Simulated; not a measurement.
# Na2HoPb, r2SCAN with spin-orbit coupling: a self-consistent calculation at fixed positions

Program: an electronic-structure code (development build), plane waves with its own PAW datasets. The cell is a known structure type with other elements put in, then strained and with its atoms displaced. It was generated, and needn't be a real material.

## Input

Lengths are in Å, energies in eV and positions fractional. Keys for the starting density, mixing and convergence are left out.

```yaml
crystal:
  lattice:
    - [0.068673, 3.666031, 3.616688]
    - [3.751668, 0.033411, 3.65195]
    - [3.772225, 3.72185, 0.012854]
  atoms:
    - { symbol: Na, position: [0.502856, 0.485108, 0.510083] }
    - { symbol: Ho, position: [0.750365, 0.750681, 0.762159], spin: 4, spin_axis: [0.71184, 0.70234, 0.00243] }
    - { symbol: Pb, position: [0.003529, 0.017512, 0.990221] }
    - { symbol: Na, position: [0.255178, 0.247102, 0.250456] }
kpoints:
  mp_grid: { grid: [4, 4, 4], shift: [0.0, 0.0, 0.0] }
magnetization:
  noncollinear: true
  spin_orbit: true
scf:
  occupations: { method: fermi_dirac }
hamiltonian:
  pseudopotentials: { kind: paw_fr }
  xc: r2scan
basis:
  ecutwfc: 500
```

## Result

- Free energy: -26176.4369 eV per cell, -6544.1092 eV per atom (its zero depends on the PAW datasets)
- Energy extrapolated to zero smearing: -26176.3809 eV per cell
- Valence electrons: 53
- k-points at the start of the run: 64
- Spin: spinor wavefunctions
- Total spin moment of the cell: about (2.6, 2.6, 0.0) μB

Electrons near each atom are the smooth valence density's integral over a sphere (radii in Å: Na 1.40, Ho 1.40, Pb 1.40). The spheres may overlap, only waves up to 11 Å⁻¹ are summed, and the values aren't ionic charges. The spin moments are the program's own, under a smooth weight round each atom that overlaps its neighbours', so an atom can show some of a neighbour's spin and they needn't add up to the total.

| Atom | Electrons | Spin moment (x, y, z), μB |
|---|---|---|
| Na 1 | 8.38 | 0.03, 0.03, 0.00 |
| Ho 2 | 18.87 | 2.40, 2.37, 0.01 |
| Pb 3 | 12.29 | -0.01, -0.01, 0.00 |
| Na 4 | 8.37 | 0.00, 0.00, 0.00 |

Long-wave Fourier components of the smooth valence density, as its integral over the cell times exp(-iG·r), in electrons:

| h k l | d, Å | Re | Im |
|---|---|---|---|
| 1 1 1 | 4.289 | 1.49 | -9.59 |
| 0 0 1 | 4.269 | 3.94 | 9.87 |
| 0 1 0 | 4.239 | 2.86 | 6.96 |
| 1 0 0 | 4.185 | 2.41 | 8.62 |
| 0 1 1 | 3.727 | -6.08 | 0.89 |
| 1 0 1 | 3.676 | -6.09 | 1.23 |
| 1 1 0 | 3.628 | -6.21 | -0.45 |
| 1 1 2 | 2.649 | 31.2 | -2.47 |
| 1 2 1 | 2.617 | 30.9 | -1.55 |
| 0 1 -1 | 2.590 | 30.7 | 0.91 |
| 1 -1 0 | 2.586 | 30.7 | -0.44 |
| 1 0 -1 | 2.582 | 30.7 | 0.47 |
| 2 1 1 | 2.574 | 30.6 | -1.96 |
| 1 2 2 | 2.261 | 1.01 | 4.02 |

This state isn't known to be the ground state. An open f shell has many self-consistent states, and a run often ends in a higher one.
